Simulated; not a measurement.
# CaAu2Sb2, PBE: a self-consistent calculation at fixed positions

Program: an electronic-structure code (development build), plane waves with its own PAW datasets. The cell is a known structure type with other elements put in, then strained and with its atoms displaced. It was generated, and needn't be a real material.

## Input

Lengths are in Å, energies in eV and positions fractional. Keys for the starting density, mixing and convergence are left out.

```yaml
crystal:
  lattice:
    - [-0.011611, 4.732409, -0.001373]
    - [4.712382, -0.011611, -0.008624]
    - [2.360343, 2.361985, -5.447641]
  atoms:
    - { symbol: Ca, position: [0.997189, 0.026824, 0.994356] }
    - { symbol: Au, position: [0.736072, 0.249236, 0.505877] }
    - { symbol: Au, position: [0.252819, 0.751232, 0.482441] }
    - { symbol: Sb, position: [0.370581, 0.360218, 0.253849] }
    - { symbol: Sb, position: [0.628038, 0.623699, 0.745642] }
kpoints:
  mp_grid: { grid: [4, 4, 4], shift: [0.0, 0.0, 0.5] }
magnetization:
  spin_polarized: false
scf:
  occupations: { method: fermi_dirac }
  lower_state_search: "off"
hamiltonian:
  pseudopotentials: { kind: paw }
  xc: pbe
basis:
  ecutwfc: 420
```

## Result

- Free energy: -41085.8942 eV per cell, -8217.1788 eV per atom (its zero depends on the PAW datasets)
- Energy extrapolated to zero smearing: -41085.8580 eV per cell
- Valence electrons: 78
- k-points at the start of the run: 32
- Spin: not polarised

Electrons near each atom are the smooth valence density's integral over a sphere (radii in Å: Ca 1.40, Au 1.40, Sb 1.40). The spheres may overlap, only waves up to 11 Å⁻¹ are summed, and the values aren't ionic charges.

| Atom | Electrons |
|---|---|
| Ca 1 | 8.31 |
| Au 2 | 17.97 |
| Au 3 | 17.97 |
| Sb 4 | 13.28 |
| Sb 5 | 13.25 |

Long-wave Fourier components of the smooth valence density, as its integral over the cell times exp(-iG·r), in electrons:

| h k l | d, Å | Re | Im |
|---|---|---|---|
| 0 0 1 | 5.443 | -25.1 | -0.91 |
| 1 0 1 | 4.341 | -9.50 | 0.24 |
| 1 0 0 | 4.339 | -10.1 | 0.01 |
| 0 1 1 | 4.330 | -7.19 | -1.74 |
| 0 1 0 | 4.319 | -8.07 | -1.98 |
| 1 -1 0 | 3.347 | -0.45 | -0.70 |
| 1 1 1 | 3.331 | -0.39 | -1.42 |
| 1 0 2 | 2.880 | 19.9 | 0.81 |
| 0 1 2 | 2.880 | 14.3 | -0.12 |
| 1 0 -1 | 2.879 | 20.9 | -0.06 |
| 0 1 -1 | 2.870 | 16.2 | -0.40 |
| 1 -1 -1 | 2.854 | 27.4 | 0.81 |
| 1 -1 1 | 2.849 | 26.7 | 2.85 |
| 1 1 2 | 2.845 | 27.6 | 1.96 |

This state isn't known to be the ground state.
